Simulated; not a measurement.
# Pd4As4Se4, r2SCAN: a self-consistent calculation at fixed positions

Program: an electronic-structure code (development build), plane waves with its own PAW datasets. The cell is strained, with displaced atoms. It was generated, and needn't be a real material.

## Input

Lengths are in Å, energies in eV and positions fractional. Keys for the starting density, mixing and convergence are left out.

```yaml
crystal:
  lattice:
    - [6.237554, 0.018423, 0.007955]
    - [0.018423, 6.223693, 0.008508]
    - [0.007955, 0.008508, 6.27574]
  atoms:
    - { symbol: Pd, position: [0.984993, 0.992087, 0.011155] }
    - { symbol: Pd, position: [0.503461, 0.016425, 0.478128] }
    - { symbol: Pd, position: [0.489855, 0.518408, 0.003458] }
    - { symbol: Pd, position: [0.0006, 0.48497, 0.515122] }
    - { symbol: As, position: [0.59699, 0.608205, 0.607748] }
    - { symbol: As, position: [0.873052, 0.378868, 0.124695] }
    - { symbol: As, position: [0.121972, 0.87978, 0.38145] }
    - { symbol: As, position: [0.375163, 0.11062, 0.892552] }
    - { symbol: Se, position: [0.388084, 0.382806, 0.384823] }
    - { symbol: Se, position: [0.132786, 0.617517, 0.893834] }
    - { symbol: Se, position: [0.891082, 0.128098, 0.621258] }
    - { symbol: Se, position: [0.616875, 0.869962, 0.138463] }
kpoints:
  mp_grid: { grid: [3, 3, 3], shift: [0.0, 0.0, 0.0] }
magnetization:
  spin_polarized: false
scf:
  occupations: { method: fermi_dirac }
  lower_state_search: "off"
hamiltonian:
  pseudopotentials: { kind: paw }
  xc: r2scan
basis:
  ecutwfc: 500
```

## Result

- Free energy: -69316.9452 eV per cell, -5776.4121 eV per atom (its zero depends on the PAW datasets)
- Energy extrapolated to zero smearing: -69316.8345 eV per cell
- Valence electrons: 196
- k-points at the start of the run: 14
- Spin: not polarised

Electrons near each atom are the smooth valence density's integral over a sphere (radii in Å: Pd 1.40, As 1.40, Se 1.40). The spheres may overlap, only waves up to 11 Å⁻¹ are summed, and the values aren't ionic charges.

| Atom | Electrons |
|---|---|
| Pd 1 | 17.33 |
| Pd 2 | 17.37 |
| Pd 3 | 17.40 |
| Pd 4 | 17.31 |
| As 5 | 13.94 |
| As 6 | 13.84 |
| As 7 | 13.87 |
| As 8 | 13.79 |
| Se 9 | 15.15 |
| Se 10 | 15.06 |
| Se 11 | 15.04 |
| Se 12 | 15.12 |

Long-wave Fourier components of the smooth valence density, as the integral over the cell of the density times exp(-iG·r), in electrons:

| h k l | d, Å | Re | Im |
|---|---|---|---|
| 0 0 1 | 6.276 | -0.78 | -5.61 |
| 1 0 0 | 6.237 | -2.31 | -1.94 |
| 0 1 0 | 6.224 | -1.47 | -0.59 |
| 1 0 1 | 4.430 | 4.20 | 4.41 |
| 0 1 1 | 4.425 | 3.26 | 3.58 |
| 1 1 0 | 4.419 | 4.95 | 0.21 |
| 1 0 -1 | 4.418 | -1.67 | -6.82 |
| 0 1 -1 | 4.413 | -1.45 | 11.7 |
| 1 -1 0 | 4.393 | 0.19 | 6.61 |
| 1 1 1 | 3.619 | 16.0 | 4.79 |
| 1 1 -1 | 3.607 | 14.9 | -1.85 |
| 1 -1 -1 | 3.599 | 16.8 | 3.01 |
| 1 -1 1 | 3.599 | 13.6 | 0.23 |
| 0 0 2 | 3.138 | 55.3 | -1.49 |

This state isn't known to be the ground state.
